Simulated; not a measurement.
# CaSn, a composed functional: a self-consistent calculation at fixed positions

Program: an electronic-structure code (development build), plane waves with its own PAW datasets. The cell is a known structure type with other elements put in, then strained and with its atoms displaced. It was generated, and needn't be a real material.

## Input

Lengths are in Å, energies in eV and positions fractional. Keys for the starting density, mixing and convergence are left out.

```yaml
crystal:
  lattice:
    - [-0.000473, 3.177581, 3.047484]
    - [3.052365, -0.002757, 3.049768]
    - [3.074668, 3.202168, -0.02506]
  atoms:
    - { symbol: Ca, position: [0.015562, 0.995322, 0.98816] }
    - { symbol: Sn, position: [0.524459, 0.488083, 0.476322] }
kpoints:
  mp_grid: { grid: [3, 3, 3], shift: [0, 0, 0] }
magnetization:
  spin_polarized: false
scf:
  occupations: { method: fermi_dirac }
hamiltonian:
  pseudopotentials: { kind: paw }
  xc:
    exchange: pbe
    correlation: pbe
    exx: { coeff: 0.23, omega: 0.322 }
basis:
  ecutwfc: 420
```

## Result

The hybrid ran on the mesh above. Its free energy and density were then corrected to a 5×5×5 mesh, by adding the change that a PBE run showed between the two meshes.

- Free energy: -7845.6712 eV per cell, -3922.8356 eV per atom (its zero depends on the PAW datasets)
- Valence electrons: 24
- k-points at the start of the run: 14
- Spin: not polarised

Electrons near each atom are the smooth valence density's integral over a sphere (radii in Å: Ca 1.40, Sn 1.40). The spheres may overlap, only waves up to 11 Å⁻¹ are summed, and the values aren't ionic charges.

| Atom | Electrons |
|---|---|
| Ca 1 | 8.47 |
| Sn 2 | 12.27 |

Long-wave Fourier components of the smooth valence density, as its integral over the cell times exp(-iG·r), in electrons:

| h k l | d, Å | Re | Im |
|---|---|---|---|
| 0 0 1 | 3.611 | -2.91 | -0.92 |
| 0 1 0 | 3.577 | -2.96 | -0.52 |
| 1 0 0 | 3.574 | -2.91 | 0.81 |
| 1 1 1 | 3.572 | -2.96 | -0.62 |
| 1 0 1 | 3.191 | 14.4 | -0.18 |
| 0 1 1 | 3.064 | 13.6 | 2.42 |
| 1 1 0 | 3.061 | 13.8 | -1.03 |
| 0 1 -1 | 2.219 | 10.1 | -0.62 |
| 1 1 2 | 2.218 | 9.92 | 1.62 |
| 1 -1 0 | 2.202 | 9.83 | -1.86 |
| 2 1 1 | 2.200 | 9.98 | -0.87 |
| 1 0 -1 | 2.173 | 9.52 | -2.42 |
| 1 2 1 | 2.157 | 9.71 | 0.97 |
| 1 0 2 | 1.919 | -1.46 | -0.53 |

This state isn't known to be the ground state.
